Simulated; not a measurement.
# BaYTi2O5, PBE: a self-consistent calculation at fixed positions

Program: an electronic-structure code (development build), plane waves with its own PAW datasets. The cell is a known structure type with other elements put in, at an estimated volume. It was generated, and needn't be a real material.

## Input

Lengths are in Å, energies in eV and positions fractional. Keys for the starting density, mixing and convergence are left out.

```yaml
crystal:
  lattice:
    - [3.93823933, 0.0, 0.0]
    - [0.0, 3.93823933, 0.0]
    - [0.0, 0.0, 7.59105323]
  atoms:
    - { symbol: Ba, position: [0.0, 0.0, 0.0] }
    - { symbol: "Y", position: [0.0, 0.0, 0.5] }
    - { symbol: Ti, position: [0.5, 0.5, 0.2593] }
    - { symbol: Ti, position: [0.5, 0.5, 0.7407] }
    - { symbol: O, position: [0.5, 0.5, 0.0] }
    - { symbol: O, position: [0.0, 0.5, 0.3122] }
    - { symbol: O, position: [0.5, 0.0, 0.3122] }
    - { symbol: O, position: [0.0, 0.5, 0.6878] }
    - { symbol: O, position: [0.5, 0.0, 0.6878] }
kpoints:
  mp_grid: { grid: [5, 5, 3], shift: [0.0, 0.0, 0.5] }
magnetization:
  spin_polarized: true
  magnetic_field: 51.3
scf:
  occupations: { method: gaussian, width: 0.0803 }
hamiltonian:
  pseudopotentials: { kind: paw }
  xc: pbe
total_charge: 1
basis:
  ecutwfc: 420
```

## Result

- Free energy: -17662.1046 eV per cell, -1962.4561 eV per atom (its zero depends on the PAW datasets)
- Energy extrapolated to zero smearing: -17662.0964 eV per cell
- Valence electrons: 74
- k-points at the start of the run: 12
- Spin: collinear
- Total spin moment of the cell: about 0.9 μB

Electrons near each atom are the smooth valence density's integral over a sphere (radii in Å: Ba 1.40, Y 1.40, Ti 1.40, O 0.95). The spheres may overlap, only waves up to 11 Å⁻¹ are summed, and the values aren't ionic charges. The spin moments are the program's own, from other spheres that don't overlap.

| Atom | Electrons | Spin moment, μB |
|---|---|---|
| Ba 1 | 7.37 | 0.01 |
| Y 2 | 8.83 | 0.01 |
| Ti 3 | 11.51 | 0.28 |
| Ti 4 | 11.51 | 0.28 |
| O 5 | 5.70 | -0.02 |
| O 6 | 5.70 | 0.00 |
| O 7 | 5.70 | 0.00 |
| O 8 | 5.70 | 0.00 |
| O 9 | 5.70 | 0.00 |

Long-wave Fourier components of the smooth valence density, as its integral over the cell times exp(-iG·r), in electrons:

| h k l | d, Å | Re | Im |
|---|---|---|---|
| 0 0 1 | 7.591 | -5.61 | 0.00 |
| 0 1 0 | 3.938 | -10.5 | 0.00 |
| 1 0 0 | 3.938 | -10.5 | 0.00 |
| 0 0 2 | 3.796 | -14.6 | 0.00 |
| 0 1 1 | 3.496 | -5.70 | 0.00 |
| 0 1 -1 | 3.496 | -5.70 | 0.00 |
| 1 0 1 | 3.496 | -5.70 | 0.00 |
| 1 0 -1 | 3.496 | -5.70 | 0.00 |
| 1 1 0 | 2.785 | 8.48 | 0.00 |
| 1 -1 0 | 2.785 | 8.48 | 0.00 |
| 0 1 2 | 2.733 | 16.6 | 0.00 |
| 0 1 -2 | 2.733 | 16.6 | 0.00 |
| 1 0 2 | 2.733 | 16.6 | 0.00 |
| 1 0 -2 | 2.733 | 16.6 | 0.00 |

This state isn't known to be the ground state.
